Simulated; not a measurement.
# Ba2Mg2F8, r2SCAN with spin-orbit coupling: a self-consistent calculation at fixed positions

Program: an electronic-structure code (development build), plane waves with its own PAW datasets. The cell is strained, with displaced atoms. It was generated, and needn't be a real material.

## Input

Lengths are in Å, energies in eV and positions fractional. Keys for the starting density, mixing and convergence are left out.

```yaml
crystal:
  lattice:
    - [4.04604, -0.039207, -0.029537]
    - [2.091939, -7.238383, -0.020533]
    - [0.041678, -0.004628, -6.039709]
  atoms:
    - { symbol: Ba, position: [0.851768, 0.295035, 0.464005] }
    - { symbol: Ba, position: [0.136099, 0.705669, 0.966465] }
    - { symbol: Mg, position: [0.419155, 0.17208, 0.001327] }
    - { symbol: Mg, position: [0.578329, 0.831626, 0.497771] }
    - { symbol: F, position: [0.305909, 0.393794, 0.200933] }
    - { symbol: F, position: [0.692476, 0.607962, 0.688265] }
    - { symbol: F, position: [0.322906, 0.331674, 0.726138] }
    - { symbol: F, position: [0.663711, 0.675431, 0.233097] }
    - { symbol: F, position: [0.477071, 0.047712, 0.30716] }
    - { symbol: F, position: [0.52385, 0.949131, 0.809495] }
    - { symbol: F, position: [0.931487, 0.157023, 0.008787] }
    - { symbol: F, position: [0.077673, 0.841741, 0.504762] }
kpoints:
  mp_grid: { grid: [5, 3, 3], shift: [0.0, 0.5, 0.0] }
magnetization:
  noncollinear: true
  spin_orbit: true
scf:
  occupations: { method: fermi_dirac }
hamiltonian:
  pseudopotentials: { kind: paw_fr }
  xc: r2scan
basis:
  ecutwfc: 500
```

## Result

- Free energy: -22257.2868 eV per cell, -1854.7739 eV per atom (its zero depends on the PAW datasets)
- Energy extrapolated to zero smearing: -22257.2868 eV per cell
- Valence electrons: 96
- k-points at the start of the run: 23
- Spin: spinor wavefunctions, with every site's spin moment under 0.01 μB

Electrons near each atom are the smooth valence density's integral over a sphere (radii in Å: Ba 1.40, Mg 1.40, F 0.96). The spheres may overlap, only waves up to 11 Å⁻¹ are summed, and the values aren't ionic charges.

| Atom | Electrons |
|---|---|
| Ba 1 | 7.34 |
| Ba 2 | 7.33 |
| Mg 3 | 9.70 |
| Mg 4 | 9.87 |
| F 5 | 6.77 |
| F 6 | 6.77 |
| F 7 | 6.76 |
| F 8 | 6.77 |
| F 9 | 6.79 |
| F 10 | 6.78 |
| F 11 | 6.76 |
| F 12 | 6.76 |

Long-wave Fourier components of the smooth valence density, as its integral over the cell times exp(-iG·r), in electrons:

| h k l | d, Å | Re | Im |
|---|---|---|---|
| 0 1 0 | 7.218 | 7.65 | 0.28 |
| 0 0 1 | 6.039 | -0.71 | -0.73 |
| 0 1 1 | 4.635 | -2.38 | -14.1 |
| 0 1 -1 | 4.629 | 3.36 | -13.6 |
| 1 1 0 | 3.915 | -19.5 | -0.24 |
| 1 0 0 | 3.876 | -18.7 | -0.42 |
| 0 2 0 | 3.609 | -15.0 | 0.65 |
| 1 1 1 | 3.306 | 0.65 | 10.2 |
| 1 0 1 | 3.282 | 0.48 | -9.27 |
| 1 1 -1 | 3.264 | -0.92 | 10.4 |
| 1 0 -1 | 3.242 | 0.73 | -10.1 |
| 1 2 0 | 3.126 | 5.27 | -0.53 |
| 0 2 1 | 3.100 | -4.85 | -21.0 |
| 0 2 -1 | 3.096 | 4.50 | -21.6 |

This state isn't known to be the ground state.
